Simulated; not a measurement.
# LiIrF5, r2SCAN: a self-consistent calculation at fixed positions

Program: an electronic-structure code (development build), plane waves with its own PAW datasets. The cell is a crystal's, with a point defect. It was generated, and needn't be a real material.

## Input

Lengths are in Å, energies in eV and positions fractional. Keys for the starting density, mixing and convergence are left out.

```yaml
crystal:
  lattice:
    - [2.408308, 4.096159, 0.04654]
    - [-2.488145, 4.142253, 0.080575]
    - [-2.492075, 1.46197, 4.606311]
  atoms:
    - { symbol: Li, position: [0.529196, 0.975163, 0.482835] }
    - { symbol: Ir, position: [0.017034, 0.977416, 0.989764] }
    - { symbol: F, position: [0.20952, 0.173217, 0.723661] }
    - { symbol: F, position: [0.651089, 0.48672, 0.773634] }
    - { symbol: F, position: [0.87659, 0.914147, 0.727637] }
    - { symbol: F, position: [0.759939, 0.907101, 0.20665] }
    - { symbol: F, position: [0.077383, 0.132161, 0.220934] }
kpoints:
  mp_grid: { grid: [5, 5, 4], shift: [0.5, 0.0, 0.5] }
magnetization:
  spin_polarized: false
scf:
  occupations: { method: fermi_dirac }
  lower_state_search: "off"
hamiltonian:
  pseudopotentials: { kind: paw }
  xc: r2scan
total_charge: 2
basis:
  ecutwfc: 500
```

## Result

- Free energy: -16205.4902 eV per cell, -2315.0700 eV per atom (its zero depends on the PAW datasets)
- Energy extrapolated to zero smearing: -16205.3737 eV per cell
- Valence electrons: 53
- k-points at the start of the run: 50
- Spin: not polarised

Electrons near each atom are the smooth valence density's integral over a sphere (radii in Å: Li 1.40, Ir 1.40, F 0.96). The spheres may overlap, only waves up to 11 Å⁻¹ are summed, and the values aren't ionic charges.

| Atom | Electrons |
|---|---|
| Li 1 | 3.20 |
| Ir 2 | 16.97 |
| F 3 | 6.65 |
| F 4 | 6.60 |
| F 5 | 6.69 |
| F 6 | 6.76 |
| F 7 | 6.67 |

Long-wave Fourier components of the smooth valence density, as its integral over the cell times exp(-iG·r), in electrons:

| h k l | d, Å | Re | Im |
|---|---|---|---|
| 0 0 1 | 4.566 | 12.2 | 7.08 |
| 0 1 1 | 4.084 | 11.2 | -4.79 |
| 1 0 0 | 3.997 | 17.6 | 5.76 |
| 1 1 0 | 3.911 | 8.95 | -3.07 |
| 1 1 1 | 3.576 | 15.1 | 3.06 |
| 0 1 0 | 3.565 | 23.3 | -1.96 |
| 1 0 -1 | 3.558 | 12.5 | 2.98 |
| 0 1 2 | 2.700 | 0.90 | -0.70 |
| 1 0 1 | 2.652 | 9.69 | -1.39 |
| 1 1 -1 | 2.595 | 8.74 | -2.86 |
| 1 -1 -1 | 2.448 | 0.27 | -6.71 |
| 1 2 1 | 2.414 | -3.24 | -0.79 |
| 2 1 0 | 2.375 | -1.32 | 3.62 |
| 1 1 2 | 2.313 | 7.25 | 5.97 |

This state isn't known to be the ground state.
